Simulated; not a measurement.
# Sn8Ni2La2, r2SCAN: a self-consistent calculation at fixed positions

Program: an electronic-structure code (development build), plane waves with its own PAW datasets. The cell is a known structure type with other elements put in, then strained and with its atoms displaced. It was generated, and needn't be a real material.

## Input

Lengths are in Å, energies in eV and positions fractional. Keys for the starting density, mixing and convergence are left out.

```yaml
crystal:
  lattice:
    - [4.532223, 0.008597, 0.00863]
    - [2.249908, -8.543936, -0.005055]
    - [-0.013904, -0.00801, -7.311385]
  atoms:
    - { symbol: Sn, position: [0.499504, 0.008181, 0.000745] }
    - { symbol: Sn, position: [0.511347, 0.994105, 0.507551] }
    - { symbol: Ni, position: [0.777665, 0.457827, 0.758304] }
    - { symbol: Ni, position: [0.223938, 0.543307, 0.251024] }
    - { symbol: Sn, position: [0.308389, 0.375584, 0.948341] }
    - { symbol: Sn, position: [0.686035, 0.626145, 0.453795] }
    - { symbol: Sn, position: [0.676714, 0.615629, 0.052232] }
    - { symbol: Sn, position: [0.312179, 0.372882, 0.556767] }
    - { symbol: La, position: [0.120892, 0.767139, 0.754187] }
    - { symbol: La, position: [0.886945, 0.231515, 0.251383] }
    - { symbol: Sn, position: [0.93395, 0.159645, 0.743925] }
    - { symbol: Sn, position: [0.083884, 0.84746, 0.257051] }
kpoints:
  mp_grid: { grid: [4, 2, 3], shift: [0.0, 0.0, 0.5] }
magnetization:
  spin_polarized: false
scf:
  occupations: { method: fermi_dirac, width: 0.0928 }
  lower_state_search: "off"
hamiltonian:
  pseudopotentials: { kind: paw }
  xc: r2scan
basis:
  ecutwfc: 500
```

## Result

- Free energy: -72533.1618 eV per cell, -6044.4301 eV per atom (its zero depends on the PAW datasets)
- Energy extrapolated to zero smearing: -72533.0789 eV per cell
- Valence electrons: 170
- k-points at the start of the run: 14
- Spin: not polarised

Electrons near each atom are the smooth valence density's integral over a sphere (radii in Å: Sn 1.40, Ni 1.38, La 1.40). The spheres may overlap, only waves up to 11 Å⁻¹ are summed, and the values aren't ionic charges.

| Atom | Electrons |
|---|---|
| Sn 1 | 12.23 |
| Sn 2 | 12.25 |
| Ni 3 | 17.75 |
| Ni 4 | 17.67 |
| Sn 5 | 12.35 |
| Sn 6 | 12.31 |
| Sn 7 | 12.34 |
| Sn 8 | 12.32 |
| La 9 | 8.16 |
| La 10 | 8.17 |
| Sn 11 | 12.30 |
| Sn 12 | 12.28 |

Long-wave Fourier components of the smooth valence density, as its integral over the cell times exp(-iG·r), in electrons:

| h k l | d, Å | Re | Im |
|---|---|---|---|
| 0 1 0 | 8.548 | -28.0 | -0.95 |
| 0 0 1 | 7.311 | -0.08 | 1.25 |
| 0 1 1 | 5.562 | 21.0 | -1.97 |
| 0 1 -1 | 5.550 | -24.8 | -1.30 |
| 1 0 0 | 4.385 | -4.10 | -1.03 |
| 1 1 0 | 4.377 | -5.18 | -1.39 |
| 0 2 0 | 4.274 | 28.3 | -0.18 |
| 1 0 -1 | 3.768 | 19.0 | -0.52 |
| 1 1 -1 | 3.760 | -20.1 | 1.17 |
| 1 0 1 | 3.753 | -20.6 | -0.29 |
| 1 1 1 | 3.750 | 21.1 | -2.76 |
| 0 2 1 | 3.693 | -9.89 | -1.70 |
| 0 2 -1 | 3.686 | 14.4 | -0.29 |
| 0 0 2 | 3.656 | -9.91 | 0.16 |

This state isn't known to be the ground state.
